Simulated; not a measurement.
# Sr6Ga2N6, r2SCAN: a self-consistent calculation at fixed positions

Program: an electronic-structure code (development build), plane waves with its own PAW datasets. The cell is strained, with displaced atoms. It was generated, and needn't be a real material.

## Input

Lengths are in Å, energies in eV and positions fractional. Keys for the starting density, mixing and convergence are left out.

```yaml
crystal:
  lattice:
    - [7.355664, -0.123854, 0.086962]
    - [-3.785093, 6.552328, -0.057524]
    - [0.062034, -0.011567, 5.338779]
  atoms:
    - { symbol: Sr, position: [0.356919, 0.289383, 0.241972] }
    - { symbol: Sr, position: [0.077073, 0.361108, 0.749751] }
    - { symbol: Sr, position: [0.7153, 0.078506, 0.262726] }
    - { symbol: Sr, position: [0.635632, 0.709585, 0.744608] }
    - { symbol: Sr, position: [0.932683, 0.645533, 0.240496] }
    - { symbol: Sr, position: [0.281626, 0.921072, 0.743554] }
    - { symbol: Ga, position: [0.328852, 0.670892, 0.255018] }
    - { symbol: Ga, position: [0.663881, 0.325618, 0.746873] }
    - { symbol: "N", position: [0.097676, 0.398083, 0.249473] }
    - { symbol: "N", position: [0.697608, 0.089997, 0.746081] }
    - { symbol: "N", position: [0.600766, 0.698162, 0.24379] }
    - { symbol: "N", position: [0.905429, 0.59395, 0.750979] }
    - { symbol: "N", position: [0.299296, 0.902158, 0.248098] }
    - { symbol: "N", position: [0.397746, 0.300961, 0.743863] }
kpoints:
  mp_grid: { grid: [3, 3, 4], shift: [0.0, 0.0, 0.0] }
magnetization:
  spin_polarized: false
scf:
  occupations: { method: gaussian, width: 0.0674 }
  lower_state_search: "off"
hamiltonian:
  pseudopotentials: { kind: paw }
  xc: r2scan
basis:
  ecutwfc: 500
```

## Result

- Free energy: -31230.9762 eV per cell, -2230.7840 eV per atom (its zero depends on the PAW datasets)
- Energy extrapolated to zero smearing: -31230.9762 eV per cell
- Valence electrons: 116
- k-points at the start of the run: 19
- Spin: not polarised

Electrons near each atom are the smooth valence density's integral over a sphere (radii in Å: Sr 1.40, Ga 1.40, N 1.02). The spheres may overlap, only waves up to 11 Å⁻¹ are summed, and the values aren't ionic charges.

| Atom | Electrons |
|---|---|
| Sr 1 | 8.16 |
| Sr 2 | 8.18 |
| Sr 3 | 8.17 |
| Sr 4 | 8.14 |
| Sr 5 | 8.19 |
| Sr 6 | 8.17 |
| Ga 7 | 13.09 |
| Ga 8 | 13.04 |
| N 9 | 4.85 |
| N 10 | 4.82 |
| N 11 | 4.81 |
| N 12 | 4.83 |
| N 13 | 4.86 |
| N 14 | 4.84 |

Long-wave Fourier components of the smooth valence density, as the integral over the cell of the density times exp(-iG·r), in electrons:

| h k l | d, Å | Re | Im |
|---|---|---|---|
| 1 -1 0 | 6.489 | -15.2 | 0.35 |
| 0 1 0 | 6.488 | -13.9 | 0.09 |
| 1 0 0 | 6.307 | -13.6 | -1.11 |
| 0 0 1 | 5.338 | -0.93 | 0.03 |
| 1 -1 1 | 4.168 | 18.2 | -0.71 |
| 0 1 -1 | 4.130 | -19.0 | 0.24 |
| 0 1 1 | 4.114 | 17.4 | 0.20 |
| 1 0 1 | 4.111 | -17.2 | -1.00 |
| 1 -1 -1 | 4.078 | -16.5 | -0.89 |
| 1 0 -1 | 4.038 | 18.7 | 0.38 |
| 1 -2 0 | 3.783 | -4.67 | 0.38 |
| 2 -1 0 | 3.676 | -4.54 | -0.13 |
| 1 1 0 | 3.675 | -3.18 | 1.00 |
| 2 -2 0 | 3.245 | -13.7 | 0.58 |

This state isn't known to be the ground state.
